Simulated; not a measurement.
# W4HgIn2, PBEsol: a self-consistent calculation at fixed positions

Program: an electronic-structure code (development build), plane waves with its own PAW datasets. The cell is a known structure type with other elements put in, at an estimated volume. It was generated, and needn't be a real material.

## Input

Lengths are in Å, energies in eV and positions fractional. Keys for the starting density, mixing and convergence are left out.

```yaml
crystal:
  lattice:
    - [0.0, 5.384447, 0.0]
    - [5.384447, 0.0, 0.0]
    - [2.692224, 2.692224, -5.511492]
  atoms:
    - { symbol: W, position: [0.367, 0.407, 0.726] }
    - { symbol: W, position: [0.593, 0.093, 0.274] }
    - { symbol: W, position: [0.907, 0.867, 0.726] }
    - { symbol: W, position: [0.133, 0.633, 0.274] }
    - { symbol: Hg, position: [0.0, 0.0, 0.0] }
    - { symbol: In, position: [0.75, 0.25, 0.5] }
    - { symbol: In, position: [0.5, 0.5, 0.0] }
kpoints:
  mp_grid: { grid: [4, 4, 3], shift: [0.5, 0.5, 0.0] }
magnetization:
  spin_polarized: false
scf:
  occupations: { method: fermi_dirac, width: 0.0735 }
  lower_state_search: "off"
hamiltonian:
  pseudopotentials: { kind: paw }
  xc: pbesol
basis:
  ecutwfc: 420
```

## Result

- Free energy: -65721.6542 eV per cell, -9388.8077 eV per atom (its zero depends on the PAW datasets)
- Energy extrapolated to zero smearing: -65721.6081 eV per cell
- Valence electrons: 102
- k-points at the start of the run: 24
- Spin: not polarised

Electrons near each atom are the smooth valence density's integral over a sphere (radii in Å: W 1.40, Hg 1.40, In 1.40). The spheres may overlap, only waves up to 11 Å⁻¹ are summed, and the values aren't ionic charges.

| Atom | Electrons |
|---|---|
| W 1 | 12.40 |
| W 2 | 12.40 |
| W 3 | 12.40 |
| W 4 | 12.40 |
| Hg 5 | 19.31 |
| In 6 | 12.43 |
| In 7 | 12.34 |

Long-wave Fourier components of the smooth valence density, as its integral over the cell times exp(-iG·r), in electrons:

| h k l | d, Å | Re | Im |
|---|---|---|---|
| 0 0 1 | 5.511 | 10.3 | 0.00 |
| 0 1 0 | 4.838 | 6.09 | -6.23 |
| 0 1 1 | 4.838 | 6.09 | 6.23 |
| 1 0 0 | 4.838 | 6.09 | 6.23 |
| 1 0 1 | 4.838 | 6.09 | -6.23 |
| 1 -1 0 | 3.807 | 14.1 | 0.00 |
| 1 1 1 | 3.807 | 14.1 | 0.00 |
| 1 1 0 | 3.133 | 28.6 | 29.6 |
| 1 1 2 | 3.133 | 28.6 | -29.6 |
| 1 -1 1 | 3.133 | 28.5 | 29.6 |
| 1 -1 -1 | 3.133 | 28.6 | -29.6 |
| 0 1 2 | 3.035 | 4.88 | -9.54 |
| 0 1 -1 | 3.035 | 4.87 | 9.54 |
| 1 0 2 | 3.035 | 4.88 | 9.53 |

This state isn't known to be the ground state.
